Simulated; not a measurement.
# AuTmSn, PBE: a self-consistent calculation at fixed positions

Program: an electronic-structure code (development build), plane waves with its own PAW datasets. The cell is disordered. It was generated, and needn't be a real material.

## Input

Lengths are in Å, energies in eV and positions fractional. Keys for the starting density, mixing and convergence are left out.

```yaml
crystal:
  lattice:
    - [4.968371, -0.217109, -1.178935]
    - [1.032005, 4.488022, 0.393891]
    - [-0.19458, 0.84352, 3.792717]
  atoms:
    - { symbol: Au, position: [0.824974, 0.324968, 0.411908] }
    - { symbol: Tm, position: [0.489796, 0.026553, 0.885348] }
    - { symbol: Sn, position: [0.136484, 0.745418, 0.346664] }
kpoints:
  mp_grid: { grid: [4, 4, 5], shift: [0.0, 0.5, 0.0] }
magnetization:
  spin_polarized: false
scf:
  occupations: { method: fermi_dirac }
  lower_state_search: "off"
hamiltonian:
  pseudopotentials: { kind: paw }
  xc: pbe
basis:
  ecutwfc: 420
```

## Result

- Free energy: -32086.0978 eV per cell, -10695.3659 eV per atom (its zero depends on the PAW datasets)
- Energy extrapolated to zero smearing: -32085.8975 eV per cell
- Valence electrons: 56
- k-points at the start of the run: 40
- Spin: not polarised

Electrons near each atom are the smooth valence density's integral over a sphere (radii in Å: Au 1.40, Tm 1.40, Sn 1.40). The spheres may overlap, only waves up to 11 Å⁻¹ are summed, and the values aren't ionic charges.

| Atom | Electrons |
|---|---|
| Au 1 | 17.84 |
| Tm 2 | 20.83 |
| Sn 3 | 12.28 |

Long-wave Fourier components of the smooth valence density, as its integral over the cell times exp(-iG·r), in electrons:

| h k l | d, Å | Re | Im |
|---|---|---|---|
| 1 0 0 | 4.738 | -4.95 | 4.33 |
| 0 1 0 | 4.285 | 11.3 | -5.89 |
| 1 1 0 | 3.683 | -2.29 | -2.88 |
| 0 0 1 | 3.503 | -3.66 | -3.26 |
| 1 0 -1 | 3.441 | -22.3 | 12.3 |
| 0 1 1 | 3.333 | 20.5 | 16.6 |
| 1 -1 -1 | 2.908 | 3.59 | -0.87 |
| 1 -1 0 | 2.837 | -32.0 | -8.38 |
| 1 1 1 | 2.575 | -20.0 | -11.5 |
| 1 1 -1 | 2.503 | -16.9 | 21.5 |
| 1 0 1 | 2.443 | -15.6 | -19.8 |
| 2 0 -1 | 2.380 | 17.7 | -13.8 |
| 2 0 0 | 2.369 | 7.15 | 2.76 |
| 0 1 -1 | 2.345 | 11.0 | -9.52 |

This state isn't known to be the ground state.
